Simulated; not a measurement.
# SnTi, a composed functional: a self-consistent calculation at fixed positions

Program: an electronic-structure code (development build), plane waves with its own PAW datasets. The cell is a known structure type with other elements put in, then strained and with its atoms displaced. It was generated, and needn't be a real material.

## Input

Lengths are in Å, energies in eV and positions fractional. Keys for the starting density, mixing and convergence are left out.

```yaml
crystal:
  lattice:
    - [0.123646, 2.369957, 2.389898]
    - [2.522392, -0.057742, 2.571286]
    - [2.440896, 2.469848, 0.023754]
  atoms:
    - { symbol: Sn, position: [0.523013, 0.542705, 0.492514] }
    - { symbol: Ti, position: [0.013597, 0.998406, 0.976039] }
kpoints:
  mp_grid: { grid: [7, 6, 6], shift: [0.0, 0.5, 0.0] }
magnetization:
  spin_polarized: false
scf:
  occupations: { method: methfessel_paxton, width: 0.0357 }
  lower_state_search: "off"
hamiltonian:
  pseudopotentials: { kind: paw }
  xc: { exchange: r2scan, correlation: pbe }
basis:
  ecutwfc: 500
```

## Result

- Free energy: -8539.5682 eV per cell, -4269.7841 eV per atom (its zero depends on the PAW datasets)
- Energy extrapolated to zero smearing: -8539.5682 eV per cell
- Valence electrons: 26
- k-points at the start of the run: 126
- Spin: not polarised

Electrons near each atom are the smooth valence density's integral over a sphere (radii in Å: Sn 1.40, Ti 1.40). The spheres may overlap, only waves up to 11 Å⁻¹ are summed, and the values aren't ionic charges.

| Atom | Electrons |
|---|---|
| Sn 1 | 13.22 |
| Ti 2 | 11.85 |

Long-wave Fourier components of the smooth valence density, as its integral over the cell times exp(-iG·r), in electrons:

| h k l | d, Å | Re | Im |
|---|---|---|---|
| 0 1 0 | 2.944 | -0.49 | 2.22 |
| 1 1 1 | 2.856 | -0.26 | 3.35 |
| 0 0 1 | 2.817 | -0.82 | 0.69 |
| 1 0 0 | 2.668 | -0.65 | 0.49 |
| 1 1 0 | 2.458 | 12.3 | -3.16 |
| 1 0 1 | 2.445 | 12.7 | -0.26 |
| 0 1 1 | 2.413 | 12.3 | -0.49 |
| 1 2 1 | 1.800 | 7.71 | -2.29 |
| 0 1 -1 | 1.793 | 8.29 | -1.95 |
| 1 1 2 | 1.736 | 7.82 | -0.44 |
| 1 -1 0 | 1.699 | 7.82 | 0.14 |
| 2 1 1 | 1.679 | 7.24 | -1.98 |
| 1 0 -1 | 1.653 | 7.37 | -1.59 |
| 1 2 0 | 1.541 | 0.60 | 1.93 |

This state isn't known to be the ground state.
